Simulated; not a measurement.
# Eu2Rb2O4, PBEsol +U: a self-consistent calculation at fixed positions

Program: an electronic-structure code (development build), plane waves with its own PAW datasets. The cell matches entry 1534331 of the Crystallography Open Database, at 0.967 times its volume per atom.

## Input

Lengths are in Å, energies in eV and positions fractional. Keys for the starting density, mixing and convergence are left out.

```yaml
crystal:
  lattice:
    - [0.0, 2.03936461, 12.87520113]
    - [3.53227484, 0.0, 0.0]
    - [0.0, -2.03936461, 6.43760056]
  atoms:
    - { symbol: Eu, position: [0.0, 0.5, 0.5] }
    - { symbol: Eu, position: [0.5, 0.0, 0.5] }
    - { symbol: Rb, position: [0.0, 0.0, 0.0] }
    - { symbol: Rb, position: [0.5, 0.5, 0.0] }
    - { symbol: O, position: [0.22, 0.0, 0.22] }
    - { symbol: O, position: [0.72, 0.5, 0.22] }
    - { symbol: O, position: [0.28, 0.5, 0.78] }
    - { symbol: O, position: [0.78, 0.0, 0.78] }
kpoints:
  mp_grid: { grid: [3, 5, 6], shift: [0.5, 0.5, 0.5] }
magnetization:
  spin_polarized: true
scf:
  occupations: { method: gaussian, width: 0.0215 }
hamiltonian:
  pseudopotentials: { kind: paw }
  xc: pbesol
  hubbard:
    projectors: all-electron-ortho-atomic
    sites: [{ species: Eu, l: f, u_eff: 4.55 }]
basis:
  ecutwfc: 420
```

## Result

- Free energy: -26013.3254 eV per cell, -3251.6657 eV per atom (its zero depends on the PAW datasets)
- Energy extrapolated to zero smearing: -26013.3254 eV per cell
- Valence electrons: 76
- k-points at the start of the run: 27
- Spin: collinear
- Total spin moment of the cell: about 12.0 μB

Electrons near each atom are the smooth valence density's integral over a sphere (radii in Å: Eu 1.40, Rb 1.40, O 0.95). The spheres may overlap, only waves up to 11 Å⁻¹ are summed, and the values aren't ionic charges. The spin moments are the program's own, from other spheres that don't overlap.

| Atom | Electrons | Spin moment, μB |
|---|---|---|
| Eu 1 | 14.96 | 5.88 |
| Eu 2 | 14.96 | 5.88 |
| Rb 3 | 7.50 | 0.00 |
| Rb 4 | 7.50 | 0.00 |
| O 5 | 5.67 | -0.06 |
| O 6 | 5.67 | -0.06 |
| O 7 | 5.67 | -0.06 |
| O 8 | 5.67 | -0.06 |

Long-wave Fourier components of the smooth valence density, as its integral over the cell times exp(-iG·r), in electrons:

| h k l | d, Å | Re | Im |
|---|---|---|---|
| 2 0 1 | 6.438 | -27.0 | 0.00 |
| 4 0 2 | 3.219 | 21.1 | 0.00 |
| 0 0 1 | 3.021 | -7.37 | 0.00 |
| 1 1 0 | 3.021 | -7.37 | 0.00 |
| 1 -1 0 | 3.021 | -7.37 | 0.00 |
| 2 0 0 | 2.916 | 10.0 | 0.00 |
| 1 1 1 | 2.916 | 10.0 | 0.00 |
| 1 -1 1 | 2.916 | 10.0 | 0.00 |
| 2 0 2 | 2.584 | 35.2 | 0.00 |
| 3 1 1 | 2.584 | 35.2 | 0.00 |
| 3 -1 1 | 2.584 | 35.2 | 0.00 |
| 4 0 1 | 2.398 | 2.70 | 0.00 |
| 3 1 2 | 2.398 | 2.70 | 0.00 |
| 3 -1 2 | 2.398 | 2.70 | 0.00 |

This state isn't known to be the ground state.
